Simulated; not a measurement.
# Ge8Pr4Li4, PBE: a self-consistent calculation at fixed positions

Program: an electronic-structure code (development build), plane waves with its own PAW datasets. The cell is strained, with displaced atoms. It was generated, and needn't be a real material.

## Input

Lengths are in Å, energies in eV and positions fractional. Keys for the starting density, mixing and convergence are left out.

```yaml
crystal:
  lattice:
    - [7.825601, -0.066075, 0.07218]
    - [-0.033535, 3.866705, -0.003149]
    - [0.099091, -0.008519, 10.450841]
  atoms:
    - { symbol: Ge, position: [0.211486, 0.288162, 0.089593] }
    - { symbol: Ge, position: [0.293433, 0.781705, 0.55477] }
    - { symbol: Ge, position: [0.735077, 0.227336, 0.436037] }
    - { symbol: Ge, position: [0.796983, 0.705943, 0.922716] }
    - { symbol: Ge, position: [0.117895, 0.186828, 0.697205] }
    - { symbol: Ge, position: [0.336447, 0.786941, 0.202714] }
    - { symbol: Ge, position: [0.611133, 0.277489, 0.785552] }
    - { symbol: Ge, position: [0.846167, 0.779686, 0.312631] }
    - { symbol: Pr, position: [0.161048, 0.308277, 0.386155] }
    - { symbol: Pr, position: [0.325874, 0.735435, 0.880944] }
    - { symbol: Pr, position: [0.635408, 0.22548, 0.127076] }
    - { symbol: Pr, position: [0.898791, 0.731911, 0.642935] }
    - { symbol: Li, position: [0.491407, 0.132558, 0.608331] }
    - { symbol: Li, position: [0.989198, 0.790673, 0.108387] }
    - { symbol: Li, position: [0.9898, 0.31745, 0.88546] }
    - { symbol: Li, position: [0.510752, 0.764161, 0.394798] }
kpoints:
  mp_grid: { grid: [3, 5, 2], shift: [0.0, 0.5, 0.5] }
magnetization:
  spin_polarized: false
scf:
  occupations: { method: fermi_dirac }
  lower_state_search: "off"
hamiltonian:
  pseudopotentials: { kind: paw }
  xc: pbe
basis:
  ecutwfc: 420
```

## Result

- Free energy: -62921.2420 eV per cell, -3932.5776 eV per atom (its zero depends on the PAW datasets)
- Energy extrapolated to zero smearing: -62920.3952 eV per cell
- Valence electrons: 176
- k-points at the start of the run: 15
- Spin: not polarised

Electrons near each atom are the smooth valence density's integral over a sphere (radii in Å: Ge 1.40, Pr 1.40, Li 1.40). The spheres may overlap, only waves up to 11 Å⁻¹ are summed, and the values aren't ionic charges.

| Atom | Electrons |
|---|---|
| Ge 1 | 13.14 |
| Ge 2 | 13.17 |
| Ge 3 | 13.09 |
| Ge 4 | 13.00 |
| Ge 5 | 13.26 |
| Ge 6 | 13.14 |
| Ge 7 | 12.88 |
| Ge 8 | 13.10 |
| Pr 9 | 10.53 |
| Pr 10 | 10.44 |
| Pr 11 | 10.41 |
| Pr 12 | 10.61 |
| Li 13 | 3.38 |
| Li 14 | 3.03 |
| Li 15 | 3.25 |
| Li 16 | 3.06 |

Long-wave Fourier components of the smooth valence density, as its integral over the cell times exp(-iG·r), in electrons:

| h k l | d, Å | Re | Im |
|---|---|---|---|
| 0 0 1 | 10.450 | -3.90 | 0.17 |
| 1 0 0 | 7.824 | 4.98 | -4.64 |
| 1 0 1 | 6.320 | -11.8 | 2.49 |
| 1 0 -1 | 6.207 | -7.07 | -3.67 |
| 0 0 2 | 5.225 | -7.71 | -0.21 |
| 1 0 2 | 4.383 | -29.2 | -1.14 |
| 1 0 -2 | 4.308 | 29.4 | -1.02 |
| 2 0 0 | 3.912 | -43.2 | 2.51 |
| 0 1 0 | 3.866 | 3.29 | 1.56 |
| 2 0 1 | 3.686 | 11.4 | 12.9 |
| 2 0 -1 | 3.641 | -11.9 | -16.5 |
| 0 1 -1 | 3.628 | -15.4 | 2.92 |
| 0 1 1 | 3.624 | -2.18 | -1.61 |
| 1 -1 0 | 3.490 | -4.59 | -5.39 |

This state isn't known to be the ground state.
